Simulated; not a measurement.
# Cl6Sc2Cs2, a composed functional: a self-consistent calculation at fixed positions

Program: an electronic-structure code (development build), plane waves with its own PAW datasets. The cell is strained, with displaced atoms. It was generated, and needn't be a real material.

## Input

Lengths are in Å, energies in eV and positions fractional. Keys for the starting density, mixing and convergence are left out.

```yaml
crystal:
  lattice:
    - [7.307659, 0.147041, 0.157302]
    - [-3.526488, 6.079993, -0.076455]
    - [0.129373, 0.002086, 5.911283]
  atoms:
    - { symbol: Cl, position: [0.12236, 0.843414, 0.267068] }
    - { symbol: Cl, position: [0.320704, 0.135906, 0.760149] }
    - { symbol: Cl, position: [0.135581, 0.311955, 0.27573] }
    - { symbol: Cl, position: [0.816174, 0.149494, 0.77587] }
    - { symbol: Cl, position: [0.662083, 0.840445, 0.223811] }
    - { symbol: Cl, position: [0.817262, 0.672272, 0.714213] }
    - { symbol: Sc, position: [0.997205, 0.998933, 0.032098] }
    - { symbol: Sc, position: [0.983712, 0.994173, 0.547957] }
    - { symbol: Cs, position: [0.334381, 0.663851, 0.763079] }
    - { symbol: Cs, position: [0.678306, 0.370978, 0.244188] }
kpoints:
  mp_grid: { grid: [2, 2, 2], shift: [0, 0, 0] }
magnetization:
  spin_polarized: false
scf:
  occupations: { method: fermi_dirac }
hamiltonian:
  pseudopotentials: { kind: paw }
  xc:
    exchange: pbe
    correlation: pbe
    exx: { coeff: 0.214, omega: 0.321 }
basis:
  ecutwfc: 420
```

## Result

The hybrid ran on the mesh above. Its free energy and density were then corrected to a 3×3×3 mesh, by adding the change that a PBE run showed between the two meshes.

- Free energy: -22120.6089 eV per cell, -2212.0609 eV per atom (its zero depends on the PAW datasets)
- Valence electrons: 82
- k-points at the start of the run: 8
- Spin: not polarised

Electrons near each atom are the smooth valence density's integral over a sphere (radii in Å: Cl 1.28, Sc 1.40, Cs 1.40). The spheres may overlap, only waves up to 11 Å⁻¹ are summed, and the values aren't ionic charges.

| Atom | Electrons |
|---|---|
| Cl 1 | 6.42 |
| Cl 2 | 6.29 |
| Cl 3 | 6.34 |
| Cl 4 | 6.34 |
| Cl 5 | 6.31 |
| Cl 6 | 6.38 |
| Sc 7 | 9.99 |
| Sc 8 | 10.07 |
| Cs 9 | 6.69 |
| Cs 10 | 6.70 |

Long-wave Fourier components of the smooth valence density, as its integral over the cell times exp(-iG·r), in electrons:

| h k l | d, Å | Re | Im |
|---|---|---|---|
| 1 0 0 | 6.392 | 19.9 | 3.42 |
| 1 -1 0 | 6.167 | 20.4 | 0.17 |
| 0 1 0 | 6.150 | 19.7 | 1.70 |
| 0 0 1 | 5.907 | 0.40 | 0.83 |
| 1 0 1 | 4.422 | -0.50 | -1.71 |
| 1 -1 1 | 4.347 | -1.99 | 0.88 |
| 0 1 -1 | 4.261 | 2.27 | -3.00 |
| 1 0 -1 | 4.259 | -2.78 | 2.24 |
| 0 1 1 | 4.259 | 0.88 | 1.18 |
| 1 -1 -1 | 4.189 | 0.00 | 2.40 |
| 2 -1 0 | 3.649 | 14.7 | 0.50 |
| 1 1 0 | 3.638 | 14.2 | -0.98 |
| 1 -2 0 | 3.514 | 13.7 | -0.87 |
| 2 0 0 | 3.196 | 0.02 | -0.46 |

This state isn't known to be the ground state.
